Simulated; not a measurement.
# IrGa, r2SCAN: a self-consistent calculation at fixed positions

Program: an electronic-structure code (development build), plane waves with its own PAW datasets. The cell is a known structure type with other elements put in, at an estimated volume. It was generated, and needn't be a real material.

## Input

Lengths are in Å, energies in eV and positions fractional. Keys for the starting density, mixing and convergence are left out.

```yaml
crystal:
  lattice:
    - [2.987435, 0.0, 0.0]
    - [0.0, 2.987435, 0.0]
    - [0.0, 0.0, 2.987435]
  atoms:
    - { symbol: Ir, position: [0.5, 0.5, 0.5] }
    - { symbol: Ga, position: [0.0, 0.0, 0.0] }
kpoints:
  mp_grid: { grid: [6, 6, 6], shift: [0.0, 0.0, 0.0] }
magnetization:
  spin_polarized: false
scf:
  occupations: { method: tetrahedron }
  lower_state_search: "off"
hamiltonian:
  pseudopotentials: { kind: paw }
  xc: r2scan
basis:
  ecutwfc: 500
```

## Result

- Free energy: -15739.8091 eV per cell, -7869.9045 eV per atom (its zero depends on the PAW datasets)
- Valence electrons: 30
- k-points at the start of the run: 20
- Spin: not polarised

Electrons near each atom are the smooth valence density's integral over a sphere (radii in Å: Ir 1.40, Ga 1.40). The spheres may overlap, only waves up to 11 Å⁻¹ are summed, and the values aren't ionic charges.

| Atom | Electrons |
|---|---|
| Ir 1 | 16.32 |
| Ga 2 | 12.68 |

Long-wave Fourier components of the smooth valence density, as its integral over the cell times exp(-iG·r), in electrons:

| h k l | d, Å | Re | Im |
|---|---|---|---|
| 0 0 1 | 2.987 | -0.89 | 0.00 |
| 0 1 0 | 2.987 | -0.89 | 0.00 |
| 1 0 0 | 2.987 | -0.89 | 0.00 |
| 0 1 1 | 2.112 | 13.5 | 0.00 |
| 0 1 -1 | 2.112 | 13.5 | 0.00 |
| 1 0 1 | 2.112 | 13.5 | 0.00 |
| 1 0 -1 | 2.112 | 13.5 | 0.00 |
| 1 1 0 | 2.112 | 13.5 | 0.00 |
| 1 -1 0 | 2.112 | 13.5 | 0.00 |
| 1 1 1 | 1.725 | 1.95 | 0.00 |
| 1 1 -1 | 1.725 | 1.95 | 0.00 |
| 1 -1 1 | 1.725 | 1.95 | 0.00 |
| 1 -1 -1 | 1.725 | 1.95 | 0.00 |
| 0 0 2 | 1.494 | 8.17 | 0.00 |

This state isn't known to be the ground state.
